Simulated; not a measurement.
# K3CuF6, PBE: a self-consistent calculation at fixed positions

Program: an electronic-structure code (development build), plane waves with its own PAW datasets. The cell is a known structure type with other elements put in, at an estimated volume. It was generated, and needn't be a real material.

## Input

Lengths are in Å, energies in eV and positions fractional. Keys for the starting density, mixing and convergence are left out.

```yaml
crystal:
  lattice:
    - [0.0, 4.258628, 4.258628]
    - [4.258628, 0.0, 4.258628]
    - [4.258628, 4.258628, 0.0]
  atoms:
    - { symbol: K, position: [0.25, 0.25, 0.25] }
    - { symbol: K, position: [0.75, 0.75, 0.75] }
    - { symbol: K, position: [0.0, 0.0, 0.0] }
    - { symbol: Cu, position: [0.5, 0.5, 0.5] }
    - { symbol: F, position: [0.7098, 0.2902, 0.2902] }
    - { symbol: F, position: [0.2902, 0.7098, 0.2902] }
    - { symbol: F, position: [0.2902, 0.7098, 0.7098] }
    - { symbol: F, position: [0.7098, 0.2902, 0.7098] }
    - { symbol: F, position: [0.2902, 0.2902, 0.7098] }
    - { symbol: F, position: [0.7098, 0.7098, 0.2902] }
kpoints:
  mp_grid: { grid: [4, 4, 4], shift: [0.0, 0.0, 0.0] }
magnetization:
  spin_polarized: true
scf:
  occupations: { method: fermi_dirac }
hamiltonian:
  pseudopotentials: { kind: paw }
  xc: pbe
basis:
  ecutwfc: 420
```

## Result

- Free energy: -16093.8926 eV per cell, -1609.3893 eV per atom (its zero depends on the PAW datasets)
- Energy extrapolated to zero smearing: -16093.8920 eV per cell
- Valence electrons: 88
- k-points at the start of the run: 8
- Spin: collinear
- Total spin moment of the cell: about 2.0 μB

Electrons near each atom are the smooth valence density's integral over a sphere (radii in Å: K 1.40, Cu 1.40, F 0.96). The spheres may overlap, only waves up to 11 Å⁻¹ are summed, and the values aren't ionic charges. The spin moments are the program's own, from other spheres that don't overlap.

| Atom | Electrons | Spin moment, μB |
|---|---|---|
| K 1 | 7.82 | 0.00 |
| K 2 | 7.82 | 0.00 |
| K 3 | 7.96 | 0.01 |
| Cu 4 | 21.12 | 1.17 |
| F 5 | 6.75 | 0.12 |
| F 6 | 6.75 | 0.12 |
| F 7 | 6.75 | 0.12 |
| F 8 | 6.75 | 0.12 |
| F 9 | 6.75 | 0.12 |
| F 10 | 6.75 | 0.12 |

Long-wave Fourier components of the smooth valence density, as its integral over the cell times exp(-iG·r), in electrons:

| h k l | d, Å | Re | Im |
|---|---|---|---|
| 0 0 1 | 4.917 | -19.4 | 0.00 |
| 0 1 0 | 4.917 | -19.4 | 0.00 |
| 1 0 0 | 4.917 | -19.4 | 0.00 |
| 1 1 1 | 4.917 | -19.4 | 0.00 |
| 0 1 1 | 4.259 | 23.9 | 0.00 |
| 1 0 1 | 4.259 | 23.9 | 0.00 |
| 1 1 0 | 4.259 | 23.9 | 0.00 |
| 0 1 -1 | 3.011 | 21.1 | 0.00 |
| 1 0 -1 | 3.011 | 21.1 | 0.00 |
| 1 1 2 | 3.011 | 21.1 | 0.00 |
| 1 -1 0 | 3.011 | 21.1 | 0.00 |
| 1 2 1 | 3.011 | 21.1 | 0.00 |
| 2 1 1 | 3.011 | 21.1 | 0.00 |
| 0 1 2 | 2.568 | -6.98 | 0.00 |

This state isn't known to be the ground state.
